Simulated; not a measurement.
# In2Bi3H8Br2, r2SCAN: a self-consistent calculation at fixed positions

Program: an electronic-structure code (development build), plane waves with its own PAW datasets. The cell is a crystal's, with a point defect. It was generated, and needn't be a real material.

## Input

Lengths are in Å, energies in eV and positions fractional. Keys for the starting density, mixing and convergence are left out.

```yaml
crystal:
  lattice:
    - [0.052954, 3.535751, -0.042431]
    - [8.95119, -1.633805, -0.108492]
    - [-3.95737, 1.815166, -8.755892]
  atoms:
    - { symbol: In, position: [0.841439, 0.113326, 0.431126] }
    - { symbol: In, position: [0.15077, 0.899086, 0.565074] }
    - { symbol: Bi, position: [0.8143, 0.694683, 0.093938] }
    - { symbol: Bi, position: [0.507479, 0.331389, 0.242049] }
    - { symbol: Bi, position: [0.461776, 0.671622, 0.76084] }
    - { symbol: H, position: [0.310527, 0.920891, 0.334606] }
    - { symbol: H, position: [0.714169, 0.097736, 0.66722] }
    - { symbol: H, position: [0.59921, 0.157932, 0.986012] }
    - { symbol: H, position: [0.403786, 0.826647, 0.021737] }
    - { symbol: H, position: [0.175861, 0.507726, 0.13794] }
    - { symbol: H, position: [0.811456, 0.506942, 0.852833] }
    - { symbol: H, position: [0.932611, 0.150278, 0.221443] }
    - { symbol: H, position: [0.032813, 0.871403, 0.78901] }
    - { symbol: Br, position: [0.400035, 0.313238, 0.537551] }
    - { symbol: Br, position: [0.562072, 0.686153, 0.478543] }
kpoints:
  mp_grid: { grid: [5, 3, 2], shift: [0.0, 0.0, 0.0] }
magnetization:
  spin_polarized: false
scf:
  occupations: { method: fermi_dirac }
  lower_state_search: "off"
hamiltonian:
  pseudopotentials: { kind: paw }
  xc: r2scan
basis:
  ecutwfc: 500
```

## Result

- Free energy: -54159.6301 eV per cell, -3610.6420 eV per atom (its zero depends on the PAW datasets)
- Energy extrapolated to zero smearing: -54159.5428 eV per cell
- Valence electrons: 93
- k-points at the start of the run: 16
- Spin: not polarised

Electrons near each atom are the smooth valence density's integral over a sphere (radii in Å: In 1.40, Bi 1.40, H 0.66, Br 1.40). The spheres may overlap, only waves up to 11 Å⁻¹ are summed, and the values aren't ionic charges.

| Atom | Electrons |
|---|---|
| In 1 | 11.61 |
| In 2 | 11.54 |
| Bi 3 | 12.64 |
| Bi 4 | 12.67 |
| Bi 5 | 12.70 |
| H 6 | 0.56 |
| H 7 | 0.55 |
| H 8 | 0.51 |
| H 9 | 0.56 |
| H 10 | 0.52 |
| H 11 | 0.54 |
| H 12 | 0.57 |
| H 13 | 0.54 |
| Br 14 | 6.38 |
| Br 15 | 6.35 |

Long-wave Fourier components of the smooth valence density, as its integral over the cell times exp(-iG·r), in electrons:

| h k l | d, Å | Re | Im |
|---|---|---|---|
| 0 0 1 | 8.790 | -18.5 | -7.25 |
| 0 1 0 | 8.218 | -1.89 | 11.9 |
| 0 1 -1 | 7.758 | 3.23 | 8.63 |
| 0 1 1 | 5.071 | -33.6 | 11.9 |
| 0 1 -2 | 4.750 | 3.18 | 0.37 |
| 0 2 -1 | 4.476 | -10.7 | -10.3 |
| 0 0 2 | 4.395 | 3.12 | -10.0 |
| 0 2 0 | 4.109 | -19.3 | -7.00 |
| 0 2 -2 | 3.879 | -5.82 | -9.33 |
| 1 0 0 | 3.456 | -10.4 | 6.23 |
| 1 -1 1 | 3.435 | -10.3 | -9.56 |
| 1 0 1 | 3.376 | 10.2 | 5.41 |
| 0 1 2 | 3.355 | 23.5 | 6.10 |
| 1 -1 0 | 3.300 | 13.8 | -4.59 |

This state isn't known to be the ground state.
